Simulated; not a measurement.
# Ti2Ta2N2, PBE with spin-orbit coupling: a self-consistent calculation at fixed positions

Program: an electronic-structure code (development build), plane waves with its own PAW datasets. The cell is a known structure type with other elements put in, at an estimated volume. It was generated, and needn't be a real material.

## Input

Lengths are in Å, energies in eV and positions fractional. Keys for the starting density, mixing and convergence are left out.

```yaml
crystal:
  lattice:
    - [3.0704805, 0.0, 0.0]
    - [0.0, 3.0704805, 0.0]
    - [0.0, 0.0, 7.77336811]
  atoms:
    - { symbol: Ti, position: [0.0, 0.5, 0.9], spin: 1, spin_axis: [1.0, 0.0, 0.0] }
    - { symbol: Ti, position: [0.5, 0.0, 0.1], spin: 1, spin_axis: [1.0, 0.0, 0.0] }
    - { symbol: Ta, position: [0.0, 0.5, 0.335] }
    - { symbol: Ta, position: [0.5, 0.0, 0.665] }
    - { symbol: "N", position: [0.0, 0.5, 0.617] }
    - { symbol: "N", position: [0.5, 0.0, 0.383] }
kpoints:
  mp_grid: { grid: [6, 6, 3], shift: [0.0, 0.0, 0.0] }
magnetization:
  noncollinear: true
  spin_orbit: true
scf:
  occupations: { method: gaussian, width: 0.0215 }
hamiltonian:
  pseudopotentials: { kind: paw_fr }
  xc: pbe
basis:
  ecutwfc: 420
```

## Result

- Free energy: -25681.5510 eV per cell, -4280.2585 eV per atom (its zero depends on the PAW datasets)
- Energy extrapolated to zero smearing: -25681.5507 eV per cell
- Valence electrons: 60
- k-points at the start of the run: 32
- Spin: spinor wavefunctions, with every site's spin moment under 0.01 μB

Electrons near each atom are the smooth valence density's integral over a sphere (radii in Å: Ti 1.40, Ta 1.40, N 1.02). The spheres may overlap, only waves up to 11 Å⁻¹ are summed, and the values aren't ionic charges.

| Atom | Electrons |
|---|---|
| Ti 1 | 11.30 |
| Ti 2 | 11.30 |
| Ta 3 | 11.53 |
| Ta 4 | 11.53 |
| N 5 | 5.09 |
| N 6 | 5.09 |

Long-wave Fourier components of the smooth valence density, as its integral over the cell times exp(-iG·r), in electrons:

| h k l | d, Å | Re | Im |
|---|---|---|---|
| 0 0 1 | 7.773 | -0.84 | 0.00 |
| 0 0 2 | 3.887 | -1.95 | 0.00 |
| 0 1 1 | 2.856 | 0.00 | -1.94 |
| 0 1 -1 | 2.856 | 0.00 | 1.94 |
| 1 0 1 | 2.856 | 0.00 | 1.94 |
| 1 0 -1 | 2.856 | 0.00 | -1.94 |
| 0 0 3 | 2.591 | 10.0 | 0.00 |
| 0 1 2 | 2.409 | 0.00 | -14.3 |
| 0 1 -2 | 2.409 | 0.00 | 14.3 |
| 1 0 2 | 2.409 | 0.00 | 14.3 |
| 1 0 -2 | 2.409 | 0.00 | -14.3 |
| 1 1 0 | 2.171 | -23.5 | 0.00 |
| 1 -1 0 | 2.171 | -23.5 | 0.00 |
| 1 1 1 | 2.091 | -0.91 | 0.00 |

This state isn't known to be the ground state.
